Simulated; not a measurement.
# Ga2CdS4, r2SCAN: a self-consistent calculation at fixed positions

Program: an electronic-structure code (development build), plane waves with its own PAW datasets. The cell is strained, with displaced atoms. It was generated, and needn't be a real material.

## Input

Lengths are in Å, energies in eV and positions fractional. Keys for the starting density, mixing and convergence are left out.

```yaml
crystal:
  lattice:
    - [-0.035708, 5.73233, -0.004272]
    - [5.592759, -0.035708, 0.053273]
    - [2.730402, 2.85217, -5.071309]
  atoms:
    - { symbol: Ga, position: [0.493467, 0.43467, 0.035397] }
    - { symbol: Ga, position: [0.724551, 0.229156, 0.525381] }
    - { symbol: Cd, position: [0.952235, 0.989461, 0.026662] }
    - { symbol: S, position: [0.381737, 0.44879, 0.710232] }
    - { symbol: S, position: [0.545525, 0.144937, 0.291247] }
    - { symbol: S, position: [0.859701, 0.861304, 0.776643] }
    - { symbol: S, position: [0.177785, 0.622328, 0.224053] }
kpoints:
  mp_grid: { grid: [4, 4, 4], shift: [0.0, 0.0, 0.0] }
magnetization:
  spin_polarized: false
scf:
  occupations: { method: tetrahedron }
  lower_state_search: "off"
hamiltonian:
  pseudopotentials: { kind: paw }
  xc: r2scan
basis:
  ecutwfc: 500
```

## Result

- Free energy: -19475.1015 eV per cell, -2782.1574 eV per atom (its zero depends on the PAW datasets)
- Valence electrons: 70
- k-points at the start of the run: 36
- Spin: not polarised

Electrons near each atom are the smooth valence density's integral over a sphere (radii in Å: Ga 1.40, Cd 1.40, S 1.32). The spheres may overlap, only waves up to 11 Å⁻¹ are summed, and the values aren't ionic charges.

| Atom | Electrons |
|---|---|
| Ga 1 | 12.63 |
| Ga 2 | 11.85 |
| Cd 3 | 18.77 |
| S 4 | 5.22 |
| S 5 | 5.69 |
| S 6 | 5.41 |
| S 7 | 5.30 |

Long-wave Fourier components of the smooth valence density, as the integral over the cell of the density times exp(-iG·r), in electrons:

| h k l | d, Å | Re | Im |
|---|---|---|---|
| 0 0 1 | 5.095 | 15.9 | -3.51 |
| 1 0 1 | 4.999 | 5.38 | -4.53 |
| 1 0 0 | 4.993 | 0.65 | 12.9 |
| 0 1 0 | 4.942 | 6.30 | -12.4 |
| 0 1 1 | 4.863 | 4.31 | 8.77 |
| 1 -1 0 | 4.028 | 15.1 | 0.29 |
| 1 1 1 | 3.978 | 15.1 | 4.88 |
| 1 -1 1 | 3.183 | 29.0 | 5.48 |
| 1 1 0 | 3.155 | 30.9 | 22.4 |
| 1 -1 -1 | 3.138 | 32.6 | -4.13 |
| 1 1 2 | 3.116 | 31.3 | -11.0 |
| 0 1 -1 | 2.928 | 4.73 | 7.87 |
| 1 0 2 | 2.924 | 5.31 | 12.7 |
| 1 0 -1 | 2.921 | 9.23 | -5.60 |

This state isn't known to be the ground state.
